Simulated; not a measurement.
# KTe3Pd, PBE: a self-consistent calculation at fixed positions

Program: an electronic-structure code (development build), plane waves with its own PAW datasets. The cell is a known structure type with other elements put in, then strained and with its atoms displaced. It was generated, and needn't be a real material.

## Input

Lengths are in Å, energies in eV and positions fractional. Keys for the starting density, mixing and convergence are left out.

```yaml
crystal:
  lattice:
    - [4.755472, 0.059815, 0.009049]
    - [0.059815, 5.040989, 0.029396]
    - [0.009049, 0.029396, 4.990606]
  atoms:
    - { symbol: K, position: [0.071479, 0.970833, 0.975365] }
    - { symbol: Te, position: [0.003974, 0.478419, 0.505] }
    - { symbol: Te, position: [0.483269, 0.982377, 0.492349] }
    - { symbol: Te, position: [0.514335, 0.521783, 0.975604] }
    - { symbol: Pd, position: [0.53532, 0.4906, 0.48538] }
kpoints:
  mp_grid: { grid: [4, 4, 4], shift: [0.5, 0.5, 0.5] }
magnetization:
  spin_polarized: false
scf:
  occupations: { method: fermi_dirac }
  lower_state_search: "off"
hamiltonian:
  pseudopotentials: { kind: paw }
  xc: pbe
basis:
  ecutwfc: 420
```

## Result

- Free energy: -29448.5912 eV per cell, -5889.7182 eV per atom (its zero depends on the PAW datasets)
- Energy extrapolated to zero smearing: -29448.5466 eV per cell
- Valence electrons: 75
- k-points at the start of the run: 32
- Spin: not polarised

Electrons near each atom are the smooth valence density's integral over a sphere (radii in Å: K 1.40, Te 1.40, Pd 1.40). The spheres may overlap, only waves up to 11 Å⁻¹ are summed, and the values aren't ionic charges.

| Atom | Electrons |
|---|---|
| K 1 | 7.94 |
| Te 2 | 14.43 |
| Te 3 | 14.26 |
| Te 4 | 14.28 |
| Pd 5 | 18.15 |

Long-wave Fourier components of the smooth valence density, as its integral over the cell times exp(-iG·r), in electrons:

| h k l | d, Å | Re | Im |
|---|---|---|---|
| 0 1 0 | 5.040 | -21.0 | 1.84 |
| 0 0 1 | 4.990 | -21.1 | 1.45 |
| 1 0 0 | 4.754 | -20.9 | -0.21 |
| 0 1 1 | 3.567 | 7.65 | 3.14 |
| 0 1 -1 | 3.526 | 8.29 | 3.90 |
| 1 1 0 | 3.501 | 7.67 | -9.46 |
| 1 0 1 | 3.448 | 7.49 | -1.80 |
| 1 0 -1 | 3.436 | 6.56 | -4.12 |
| 1 -1 0 | 3.417 | 6.39 | -4.67 |
| 1 1 1 | 2.881 | 20.3 | 2.71 |
| 1 1 -1 | 2.852 | 19.5 | 0.33 |
| 1 -1 -1 | 2.826 | 19.5 | -1.85 |
| 1 -1 1 | 2.812 | 19.5 | 0.39 |
| 0 2 0 | 2.520 | 36.8 | 4.40 |

This state isn't known to be the ground state.
